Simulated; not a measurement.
# Mn2S2, PBE with spin-orbit coupling: a self-consistent calculation at fixed positions

Program: an electronic-structure code (development build), plane waves with its own PAW datasets. The cell is a known structure type with other elements put in, at an estimated volume, with no exact symmetry. It was generated, and needn't be a real material.

## Input

Lengths are in Å, energies in eV and positions fractional. Keys for the starting density, mixing and convergence are left out.

```yaml
crystal:
  lattice:
    - [3.922207, 0.027744, 0.079421]
    - [-1.937077, 3.318689, -0.009355]
    - [0.12848, 0.056703, 6.3382]
  atoms:
    - { symbol: Mn, position: [0.359273, 0.668027, 0.004016], spin: 4.29, spin_axis: [0.0, 0.0, 1.0] }
    - { symbol: Mn, position: [0.657531, 0.335366, 0.499277], spin: 4.29, spin_axis: [0.93337, 0.0, 0.35891] }
    - { symbol: S, position: [0.33808, 0.678502, 0.388888] }
    - { symbol: S, position: [0.683609, 0.37296, 0.879224] }
kpoints:
  mp_grid: { grid: [5, 5, 3], shift: [0.0, 0.5, 0.0] }
magnetization:
  noncollinear: true
  spin_orbit: true
scf:
  occupations: { method: methfessel_paxton, width: 0.0952 }
hamiltonian:
  pseudopotentials: { kind: paw_fr }
  xc: pbe
basis:
  ecutwfc: 420
```

## Result

The moments were held by a constraint that the input above leaves out: spin_locking {"lock_directions": true}.

- Free energy: -9603.9285 eV per cell, -2400.9821 eV per atom (its zero depends on the PAW datasets)
- Energy extrapolated to zero smearing: -9603.9285 eV per cell
- Valence electrons: 42
- k-points at the start of the run: 75
- Spin: spinor wavefunctions
- Total spin moment of the cell: about (4.5, 0.0, 6.6) μB

Electrons near each atom are the smooth valence density's integral over a sphere (radii in Å: Mn 1.40, S 1.32). The spheres may overlap, only waves up to 11 Å⁻¹ are summed, and the values aren't ionic charges. The spin moments are the program's own, under a smooth weight round each atom that overlaps its neighbours', so an atom can show some of a neighbour's spin and they needn't add up to the total.

| Atom | Electrons | Spin moment (x, y, z), μB |
|---|---|---|
| Mn 1 | 14.23 | 0.02, 0.00, 3.98 |
| Mn 2 | 14.26 | 3.70, 0.00, 1.44 |
| S 3 | 5.55 | 0.22, 0.00, 0.15 |
| S 4 | 5.54 | 0.06, 0.00, 0.26 |

Long-wave Fourier components of the smooth valence density, as its integral over the cell times exp(-iG·r), in electrons:

| h k l | d, Å | Re | Im |
|---|---|---|---|
| 0 0 1 | 6.334 | -0.21 | -0.17 |
| 1 0 0 | 3.399 | -16.1 | 0.90 |
| 1 -1 0 | 3.358 | -11.6 | 0.09 |
| 0 1 0 | 3.332 | -14.5 | 0.70 |
| 0 0 2 | 3.167 | 21.9 | 5.36 |
| 1 0 1 | 3.051 | -4.00 | -12.8 |
| 1 -1 1 | 2.999 | 4.56 | 15.7 |
| 0 1 1 | 2.970 | 2.72 | 14.2 |
| 1 0 -1 | 2.942 | 2.59 | -13.4 |
| 1 -1 -1 | 2.936 | -2.05 | 14.9 |
| 0 1 -1 | 2.928 | -3.18 | 14.9 |
| 1 0 2 | 2.369 | -11.1 | -0.78 |
| 1 -1 2 | 2.334 | -6.49 | -0.76 |
| 0 1 2 | 2.316 | -8.65 | -1.17 |
